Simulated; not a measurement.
# Si4Ta4Rh4, PBE: a self-consistent calculation at fixed positions

Program: an electronic-structure code (development build), plane waves with its own PAW datasets. The cell is disordered. It was generated, and needn't be a real material.

## Input

Lengths are in Å, energies in eV and positions fractional. Keys for the starting density, mixing and convergence are left out.

```yaml
crystal:
  lattice:
    - [4.91312, 1.153111, 0.372791]
    - [0.548425, 6.06582, 0.326394]
    - [-0.275201, 0.311817, 6.245268]
  atoms:
    - { symbol: Si, position: [0.59094, 0.357706, 0.924003] }
    - { symbol: Si, position: [0.053004, 0.135566, 0.294503] }
    - { symbol: Si, position: [0.821395, 0.39726, 0.606231] }
    - { symbol: Si, position: [0.387244, 0.877545, 0.145246] }
    - { symbol: Ta, position: [0.64013, 0.742548, 0.796169] }
    - { symbol: Ta, position: [0.1559, 0.686774, 0.933809] }
    - { symbol: Ta, position: [0.134701, 0.247943, 0.929723] }
    - { symbol: Ta, position: [0.810651, 0.551618, 0.2318] }
    - { symbol: Rh, position: [0.546085, 0.16768, 0.629435] }
    - { symbol: Rh, position: [0.209953, 0.669157, 0.407206] }
    - { symbol: Rh, position: [0.760594, 0.00405, 0.120677] }
    - { symbol: Rh, position: [0.163226, 0.99676, 0.622752] }
kpoints:
  mp_grid: { grid: [4, 3, 3], shift: [0.0, 0.0, 0.0] }
magnetization:
  spin_polarized: false
scf:
  occupations: { method: fermi_dirac }
  lower_state_search: "off"
hamiltonian:
  pseudopotentials: { kind: paw }
  xc: pbe
basis:
  ecutwfc: 420
```

## Result

- Free energy: -67880.9046 eV per cell, -5656.7420 eV per atom (its zero depends on the PAW datasets)
- Energy extrapolated to zero smearing: -67880.7850 eV per cell
- Valence electrons: 136
- k-points at the start of the run: 19
- Spin: not polarised

Electrons near each atom are the smooth valence density's integral over a sphere (radii in Å: Si 1.40, Ta 1.40, Rh 1.40). The spheres may overlap, only waves up to 11 Å⁻¹ are summed, and the values aren't ionic charges.

| Atom | Electrons |
|---|---|
| Si 1 | 4.37 |
| Si 2 | 4.55 |
| Si 3 | 4.26 |
| Si 4 | 4.64 |
| Ta 5 | 11.65 |
| Ta 6 | 11.73 |
| Ta 7 | 11.73 |
| Ta 8 | 11.59 |
| Rh 9 | 16.59 |
| Rh 10 | 16.34 |
| Rh 11 | 16.80 |
| Rh 12 | 16.93 |

Long-wave Fourier components of the smooth valence density, as the integral over the cell of the density times exp(-iG·r), in electrons:

| h k l | d, Å | Re | Im |
|---|---|---|---|
| 0 0 1 | 6.228 | 2.68 | 9.46 |
| 0 1 0 | 5.759 | 15.1 | 9.00 |
| 1 0 0 | 4.798 | 7.00 | -5.33 |
| 1 1 0 | 4.439 | 3.83 | 6.96 |
| 0 1 1 | 4.433 | 7.95 | 12.2 |
| 0 1 -1 | 4.050 | -12.6 | -9.80 |
| 1 0 1 | 3.822 | 17.1 | 2.97 |
| 1 0 -1 | 3.780 | -4.34 | 25.5 |
| 1 1 1 | 3.760 | -4.11 | -2.64 |
| 1 1 -1 | 3.485 | -20.0 | 4.92 |
| 1 -1 0 | 3.220 | -10.5 | -4.14 |
| 0 0 2 | 3.114 | 0.83 | -11.0 |
| 1 -1 -1 | 2.912 | -0.22 | 11.7 |
| 1 2 0 | 2.907 | 3.32 | 14.6 |

This state isn't known to be the ground state.
